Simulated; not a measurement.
# Ge4Pt4, a composed functional: a self-consistent calculation at fixed positions

Program: an electronic-structure code (development build), plane waves with its own PAW datasets. The cell is a known structure type with other elements put in, then strained and with its atoms displaced. It was generated, and needn't be a real material.

## Input

Lengths are in Å, energies in eV and positions fractional. Keys for the starting density, mixing and convergence are left out.

```yaml
crystal:
  lattice:
    - [5.940596, -0.012371, -0.029133]
    - [-0.007448, 3.554714, -0.00125]
    - [-0.031537, -0.002248, 6.356599]
  atoms:
    - { symbol: Ge, position: [0.20516, 0.206086, 0.551164] }
    - { symbol: Ge, position: [0.318465, 0.741133, 0.067759] }
    - { symbol: Ge, position: [0.664409, 0.246533, 0.931734] }
    - { symbol: Ge, position: [0.788019, 0.688428, 0.409453] }
    - { symbol: Pt, position: [0.001415, 0.279827, 0.177581] }
    - { symbol: Pt, position: [0.500339, 0.759561, 0.665964] }
    - { symbol: Pt, position: [0.516903, 0.239728, 0.296906] }
    - { symbol: Pt, position: [0.972978, 0.745681, 0.799463] }
kpoints:
  mp_grid: { grid: [2, 3, 2], shift: [0, 0, 0] }
magnetization:
  spin_polarized: false
scf:
  occupations: { method: fermi_dirac, width: 0.0687 }
hamiltonian:
  pseudopotentials: { kind: paw }
  xc: { exchange: pbe, correlation: pbe, exx: { coeff: 0.323 } }
basis:
  ecutwfc: 420
```

## Result

The hybrid ran on the mesh above. Its free energy and density were then corrected to a 3×5×3 mesh, by adding the change that a PBE run showed between the two meshes.

- Free energy: -67277.0446 eV per cell, -8409.6306 eV per atom (its zero depends on the PAW datasets)
- Valence electrons: 128
- k-points at the start of the run: 8
- Spin: not polarised

Electrons near each atom are the smooth valence density's integral over a sphere (radii in Å: Ge 1.40, Pt 1.40). The spheres may overlap, only waves up to 11 Å⁻¹ are summed, and the values aren't ionic charges.

| Atom | Electrons |
|---|---|
| Ge 1 | 13.02 |
| Ge 2 | 12.99 |
| Ge 3 | 13.08 |
| Ge 4 | 13.29 |
| Pt 5 | 17.14 |
| Pt 6 | 17.18 |
| Pt 7 | 17.37 |
| Pt 8 | 17.00 |

Long-wave Fourier components of the smooth valence density, as its integral over the cell times exp(-iG·r), in electrons:

| h k l | d, Å | Re | Im |
|---|---|---|---|
| 0 0 1 | 6.356 | -0.41 | -3.37 |
| 1 0 0 | 5.940 | -5.21 | 3.74 |
| 1 0 -1 | 4.362 | 6.50 | -0.14 |
| 1 0 1 | 4.319 | 6.64 | 1.62 |
| 0 1 0 | 3.555 | -2.58 | -0.17 |
| 0 0 2 | 3.178 | -6.45 | -2.89 |
| 0 1 -1 | 3.103 | 23.6 | -7.20 |
| 0 1 1 | 3.102 | -26.2 | 2.19 |
| 1 -1 0 | 3.056 | -2.40 | -5.81 |
| 1 1 0 | 3.045 | -5.13 | -4.95 |
| 2 0 0 | 2.970 | 15.0 | -0.79 |
| 1 0 -2 | 2.814 | 23.8 | -6.77 |
| 1 0 2 | 2.791 | -31.0 | -5.08 |
| 1 -1 -1 | 2.759 | -30.0 | 0.34 |

This state isn't known to be the ground state.
